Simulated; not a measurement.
# RuS2, r2SCAN: a self-consistent calculation at fixed positions

Program: an electronic-structure code (development build), plane waves with its own PAW datasets. The cell is a known structure type with other elements put in, at an estimated volume. It was generated, and needn't be a real material.

## Input

Lengths are in Å, energies in eV and positions fractional. Keys for the starting density, mixing and convergence are left out.

```yaml
crystal:
  lattice:
    - [1.63776, 2.799323, 0.0]
    - [1.63776, -2.799323, 0.0]
    - [1.163155, 0.0, -21.974155]
  atoms:
    - { symbol: Ru, position: [0.9284, 0.0716, 0.0] }
    - { symbol: S, position: [0.2895, 0.7617, 0.92891] }
    - { symbol: S, position: [0.2383, 0.7105, 0.07109] }
kpoints:
  mp_grid: { grid: [6, 6, 1], shift: [0.0, 0.0, 0.5] }
magnetization:
  spin_polarized: false
scf:
  occupations: { method: fermi_dirac, width: 0.0102 }
  lower_state_search: "off"
hamiltonian:
  pseudopotentials: { kind: paw }
  xc: r2scan
basis:
  ecutwfc: 500
```

## Result

- Free energy: -7702.5523 eV per cell, -2567.5174 eV per atom (its zero depends on the PAW datasets)
- Energy extrapolated to zero smearing: -7702.5510 eV per cell
- Valence electrons: 28
- k-points at the start of the run: 13
- Spin: not polarised

Electrons near each atom are the smooth valence density's integral over a sphere (radii in Å: Ru 1.40, S 1.32). The spheres may overlap, only waves up to 11 Å⁻¹ are summed, and the values aren't ionic charges.

| Atom | Electrons |
|---|---|
| Ru 1 | 15.17 |
| S 2 | 5.28 |
| S 3 | 5.28 |

Long-wave Fourier components of the smooth valence density, as its integral over the cell times exp(-iG·r), in electrons:

| h k l | d, Å | Re | Im |
|---|---|---|---|
| 0 0 1 | 21.974 | 26.5 | 0.00 |
| 0 0 2 | 10.987 | 22.3 | 0.00 |
| 0 0 3 | 7.325 | 16.9 | 0.00 |
| 0 0 4 | 5.494 | 11.5 | 0.00 |
| 0 0 5 | 4.395 | 7.46 | 0.00 |
| 0 0 6 | 3.662 | 5.19 | 0.00 |
| 0 0 7 | 3.139 | 4.53 | 0.00 |
| 0 1 0 | 2.824 | 7.79 | 0.60 |
| 1 0 0 | 2.824 | 7.79 | -0.60 |
| 0 1 1 | 2.817 | 7.78 | 0.46 |
| 1 0 1 | 2.817 | 7.78 | -0.46 |
| 1 -1 0 | 2.799 | 1.13 | 7.85 |
| 0 1 -1 | 2.785 | 7.74 | -0.21 |
| 1 0 -1 | 2.785 | 7.74 | 0.21 |

This state isn't known to be the ground state.
